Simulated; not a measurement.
# Sc2Fe2O6, r2SCAN: a self-consistent calculation at fixed positions

Program: an electronic-structure code (development build), plane waves with its own PAW datasets. The cell is strained, with displaced atoms. It was generated, and needn't be a real material.

## Input

Lengths are in Å, energies in eV and positions fractional. Keys for the starting density, mixing and convergence are left out.

```yaml
crystal:
  lattice:
    - [2.529944, 4.376069, 0.008252]
    - [-2.518946, 4.36972, -0.002757]
    - [0.006175, -2.912424, 4.514799]
  atoms:
    - { symbol: Sc, position: [0.227554, 0.206739, 0.633726] }
    - { symbol: Sc, position: [0.697221, 0.723756, 0.115205] }
    - { symbol: Fe, position: [0.020049, 0.999615, 0.00981] }
    - { symbol: Fe, position: [0.519532, 0.483574, 0.494719] }
    - { symbol: O, position: [0.135668, 0.387485, 0.31246] }
    - { symbol: O, position: [0.820187, 0.109071, 0.326064] }
    - { symbol: O, position: [0.403875, 0.789009, 0.306944] }
    - { symbol: O, position: [0.266392, 0.916889, 0.809358] }
    - { symbol: O, position: [0.87906, 0.627505, 0.824427] }
    - { symbol: O, position: [0.637185, 0.316915, 0.848471] }
kpoints:
  mp_grid: { grid: [4, 4, 4], shift: [0.5, 0.0, 0.0] }
magnetization:
  spin_polarized: false
scf:
  occupations: { method: fermi_dirac }
  lower_state_search: "off"
hamiltonian:
  pseudopotentials: { kind: paw }
  xc: r2scan
basis:
  ecutwfc: 500
```

## Result

- Free energy: -16672.0295 eV per cell, -1667.2030 eV per atom (its zero depends on the PAW datasets)
- Energy extrapolated to zero smearing: -16671.8561 eV per cell
- Valence electrons: 90
- k-points at the start of the run: 32
- Spin: not polarised

Electrons near each atom are the smooth valence density's integral over a sphere (radii in Å: Sc 1.40, Fe 1.40, O 0.95). The spheres may overlap, only waves up to 11 Å⁻¹ are summed, and the values aren't ionic charges.

| Atom | Electrons |
|---|---|
| Sc 1 | 10.25 |
| Sc 2 | 10.65 |
| Fe 3 | 16.63 |
| Fe 4 | 16.33 |
| O 5 | 5.76 |
| O 6 | 5.82 |
| O 7 | 5.80 |
| O 8 | 5.82 |
| O 9 | 5.80 |
| O 10 | 5.81 |

Long-wave Fourier components of the smooth valence density, as the integral over the cell of the density times exp(-iG·r), in electrons:

| h k l | d, Å | Re | Im |
|---|---|---|---|
| 0 0 1 | 4.517 | 1.75 | -1.21 |
| 1 0 0 | 4.171 | -0.23 | -0.16 |
| 1 1 -1 | 4.160 | -0.92 | -0.73 |
| 0 1 0 | 4.153 | 0.96 | -1.16 |
| 0 1 -1 | 3.676 | 13.8 | 12.2 |
| 1 1 0 | 3.676 | 14.9 | -13.0 |
| 1 0 -1 | 3.669 | 14.7 | 8.20 |
| 1 0 1 | 2.685 | 22.7 | 7.92 |
| 1 1 -2 | 2.676 | 23.5 | -10.1 |
| 0 1 1 | 2.673 | 22.9 | 9.74 |
| 2 1 -1 | 2.527 | 17.5 | -5.16 |
| 1 -1 0 | 2.524 | 22.7 | -3.76 |
| 1 2 -1 | 2.522 | 19.0 | -1.04 |
| 0 1 -2 | 2.306 | -2.16 | 1.37 |

This state isn't known to be the ground state. Spin polarisation was switched off, and a magnetic state may lie much lower.
